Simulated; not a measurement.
# Sn2Ba2Zn2, r2SCANh: a self-consistent calculation at fixed positions

Program: an electronic-structure code (development build), plane waves with its own PAW datasets. The cell matches entry 1527804 of the Crystallography Open Database, at 0.977 times its volume per atom.

## Input

Lengths are in Å, energies in eV and positions fractional. Keys for the starting density, mixing and convergence are left out.

```yaml
crystal:
  lattice:
    - [2.331164, 4.037691, 0.0]
    - [-2.331164, 4.037691, 0.0]
    - [0.0, 0.0, 9.766183]
  atoms:
    - { symbol: Sn, position: [0.3333, 0.3334, 0.25] }
    - { symbol: Sn, position: [0.6666, 0.6667, 0.75] }
    - { symbol: Ba, position: [0.0, 0.0, 0.0] }
    - { symbol: Ba, position: [0.0, 0.0, 0.5] }
    - { symbol: Zn, position: [0.3333, 0.3334, 0.75] }
    - { symbol: Zn, position: [0.6666, 0.6667, 0.25] }
kpoints:
  mp_grid: { grid: [3, 3, 1], shift: [0, 0, 0] }
magnetization:
  spin_polarized: false
scf:
  occupations: { method: gaussian, width: 0.01 }
hamiltonian:
  pseudopotentials: { kind: paw }
  xc: r2scanh
basis:
  ecutwfc: 500
```

## Result

The hybrid ran on the mesh above. Its free energy and density were then corrected to a 5×5×2 mesh, by adding the change that an r2SCAN run showed between the two meshes.

- Free energy: -30660.1887 eV per cell, -5110.0314 eV per atom (its zero depends on the PAW datasets)
- Valence electrons: 72
- k-points at the start of the run: 4
- Spin: not polarised

Electrons near each atom are the smooth valence density's integral over a sphere (radii in Å: Sn 1.40, Ba 1.40, Zn 1.40). The spheres may overlap, only waves up to 11 Å⁻¹ are summed, and the values aren't ionic charges.

| Atom | Electrons |
|---|---|
| Sn 1 | 12.42 |
| Sn 2 | 12.42 |
| Ba 3 | 7.37 |
| Ba 4 | 7.37 |
| Zn 5 | 11.22 |
| Zn 6 | 11.22 |

Long-wave Fourier components of the smooth valence density, as the integral over the cell of the density times exp(-iG·r), in electrons:

| h k l | d, Å | Re | Im |
|---|---|---|---|
| 0 0 2 | 4.883 | -30.5 | 0.00 |
| 0 1 0 | 4.038 | -9.51 | 0.01 |
| 1 0 0 | 4.038 | -9.51 | -0.01 |
| 1 1 0 | 4.038 | -9.49 | 0.00 |
| 0 1 1 | 3.731 | -0.62 | 0.00 |
| 0 1 -1 | 3.731 | 0.62 | 0.00 |
| 1 0 1 | 3.731 | -0.62 | 0.00 |
| 1 0 -1 | 3.731 | 0.62 | 0.00 |
| 1 1 1 | 3.731 | 0.62 | 0.00 |
| 1 1 -1 | 3.731 | -0.62 | 0.00 |
| 0 1 2 | 3.112 | 24.3 | -0.01 |
| 0 1 -2 | 3.112 | 24.3 | -0.01 |
| 1 0 2 | 3.112 | 24.3 | 0.01 |
| 1 0 -2 | 3.112 | 24.3 | 0.01 |

This state isn't known to be the ground state.
